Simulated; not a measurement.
# SmNi5, PBE: a self-consistent calculation at fixed positions

Program: an electronic-structure code (development build), plane waves with its own PAW datasets. The cell is a known structure type with other elements put in, then strained and with its atoms displaced. It was generated, and needn't be a real material.

## Input

Lengths are in Å, energies in eV and positions fractional. Keys for the starting density, mixing and convergence are left out.

```yaml
crystal:
  lattice:
    - [2.486997, 4.409123, 0.07831]
    - [-2.18025, 4.232022, 0.017716]
    - [0.048951, 0.044787, 3.668479]
  atoms:
    - { symbol: Sm, position: [0.054062, 0.957003, 0.012652] }
    - { symbol: Ni, position: [0.37968, 0.305743, 0.995856] }
    - { symbol: Ni, position: [0.640902, 0.725112, 0.023307] }
    - { symbol: Ni, position: [0.426571, 0.507121, 0.529649] }
    - { symbol: Ni, position: [0.409312, 0.091284, 0.471742] }
    - { symbol: Ni, position: [0.984816, 0.457938, 0.506229] }
kpoints:
  mp_grid: { grid: [4, 5, 5], shift: [0.0, 0.0, 0.0] }
magnetization:
  spin_polarized: false
scf:
  occupations: { method: fermi_dirac }
  lower_state_search: "off"
hamiltonian:
  pseudopotentials: { kind: paw }
  xc: pbe
basis:
  ecutwfc: 420
```

## Result

- Free energy: -37435.6273 eV per cell, -6239.2712 eV per atom (its zero depends on the PAW datasets)
- Energy extrapolated to zero smearing: -37435.1774 eV per cell
- Valence electrons: 106
- k-points at the start of the run: 51
- Spin: not polarised

Electrons near each atom are the smooth valence density's integral over a sphere (radii in Å: Sm 1.40, Ni 1.38). The spheres may overlap, only waves up to 11 Å⁻¹ are summed, and the values aren't ionic charges.

| Atom | Electrons |
|---|---|
| Sm 1 | 14.02 |
| Ni 2 | 18.99 |
| Ni 3 | 18.11 |
| Ni 4 | 18.59 |
| Ni 5 | 19.44 |
| Ni 6 | 18.50 |

Long-wave Fourier components of the smooth valence density, as its integral over the cell times exp(-iG·r), in electrons:

| h k l | d, Å | Re | Im |
|---|---|---|---|
| 1 1 0 | 4.311 | -20.9 | 2.75 |
| 1 0 0 | 4.228 | -21.9 | -16.2 |
| 0 1 0 | 3.978 | -14.2 | -7.88 |
| 0 0 1 | 3.667 | -4.12 | -1.89 |
| 1 1 1 | 2.824 | 5.04 | 5.75 |
| 1 0 1 | 2.817 | 0.44 | 10.5 |
| 1 1 -1 | 2.763 | 10.1 | -3.42 |
| 1 0 -1 | 2.725 | -2.26 | 9.10 |
| 0 1 -1 | 2.712 | 14.4 | 17.5 |
| 0 1 1 | 2.681 | 16.5 | 7.01 |
| 2 1 0 | 2.530 | 21.7 | -16.7 |
| 1 2 0 | 2.370 | 16.8 | 4.63 |
| 1 -1 0 | 2.329 | 19.6 | -5.97 |
| 2 2 0 | 2.155 | 23.6 | 17.6 |

This state isn't known to be the ground state.
